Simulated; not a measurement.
# EuCo2Al9, a composed functional +U: a self-consistent calculation at fixed positions

Program: an electronic-structure code (development build), plane waves with its own PAW datasets. The cell is strained, with displaced atoms. It was generated, and needn't be a real material.

## Input

Lengths are in Å, energies in eV and positions fractional. Keys for the starting density, mixing and convergence are left out.

```yaml
crystal:
  lattice:
    - [7.858262, 0.072304, -0.148788]
    - [-3.866514, 6.834449, 0.098762]
    - [-0.073741, 0.013946, 3.968252]
  symmetry: { detect: false, time_reversal: true }
  atoms:
    - { symbol: Eu, position: [0.00011, 0.996917, 0.999316] }
    - { symbol: Co, position: [0.333226, 0.666522, 0.993068] }
    - { symbol: Co, position: [0.661609, 0.330325, 0.992161] }
    - { symbol: Al, position: [0.498302, 0.998668, 0.002822] }
    - { symbol: Al, position: [0.500762, 0.50498, 0.997446] }
    - { symbol: Al, position: [0.995134, 0.497479, 0.99958] }
    - { symbol: Al, position: [0.210224, 0.418438, 0.493158] }
    - { symbol: Al, position: [0.789595, 0.214771, 0.504099] }
    - { symbol: Al, position: [0.574947, 0.784031, 0.50971] }
    - { symbol: Al, position: [0.79475, 0.580854, 0.504835] }
    - { symbol: Al, position: [0.217089, 0.787771, 0.493321] }
    - { symbol: Al, position: [0.426315, 0.216044, 0.496789] }
kpoints:
  mp_grid: { grid: [3, 3, 5], shift: [0.5, 0.5, 0.5] }
magnetization:
  spin_polarized: false
scf:
  occupations: { method: fermi_dirac }
hamiltonian:
  pseudopotentials: { kind: paw }
  xc:
    exchange: { pbe: { weight: 1.0, kappa: 0.563, mu: 0.1793 } }
    correlation: lda
  hubbard:
    projectors: all-electron-ortho-atomic
    sites:
      - { species: Co, l: d, u_eff: 2.82 }
      - { species: Eu, l: f, u_eff: 4.02 }
basis:
  ecutwfc: 420
```

## Result

- Free energy: -23939.1448 eV per cell, -1994.9287 eV per atom (its zero depends on the PAW datasets)
- Energy extrapolated to zero smearing: -23939.0388 eV per cell
- Valence electrons: 78
- k-points at the start of the run: 23
- Spin: not polarised

Electrons near each atom are the smooth valence density's integral over a sphere (radii in Å: Eu 1.40, Co 1.39, Al 1.40). The spheres may overlap, only waves up to 11 Å⁻¹ are summed, and the values aren't ionic charges.

| Atom | Electrons |
|---|---|
| Eu 1 | 14.67 |
| Co 2 | 17.27 |
| Co 3 | 17.26 |
| Al 4 | 2.36 |
| Al 5 | 2.44 |
| Al 6 | 2.34 |
| Al 7 | 2.15 |
| Al 8 | 2.15 |
| Al 9 | 2.17 |
| Al 10 | 2.16 |
| Al 11 | 2.16 |
| Al 12 | 2.17 |

Eigenvalues of the Hubbard occupation matrices (for one spin):

- Eu 1 4f: 0.00 0.01 0.01 0.32 1.00 1.00 1.00
- Co 2 3d: 0.78 0.79 0.83 0.83 0.89
- Co 3 3d: 0.78 0.79 0.82 0.83 0.89

Long-wave Fourier components of the smooth valence density, as its integral over the cell times exp(-iG·r), in electrons:

| h k l | d, Å | Re | Im |
|---|---|---|---|
| 1 0 0 | 6.873 | -5.73 | -0.25 |
| 0 1 0 | 6.870 | -5.17 | 0.17 |
| 1 -1 0 | 6.764 | -5.10 | -0.35 |
| 1 1 0 | 3.988 | 38.6 | 0.81 |
| 0 0 1 | 3.966 | 36.7 | 1.41 |
| 2 -1 0 | 3.927 | 38.5 | 0.32 |
| 1 -2 0 | 3.925 | 38.4 | -0.60 |
| 1 0 -1 | 3.479 | -3.27 | 0.44 |
| 1 -1 -1 | 3.477 | -3.01 | 0.23 |
| 0 1 1 | 3.446 | -2.87 | -0.49 |
| 2 0 0 | 3.437 | -1.56 | -0.25 |
| 0 2 0 | 3.435 | -2.97 | 0.16 |
| 0 1 -1 | 3.424 | -2.94 | 0.71 |
| 1 0 1 | 3.393 | -3.78 | -0.85 |

This state isn't known to be the ground state.
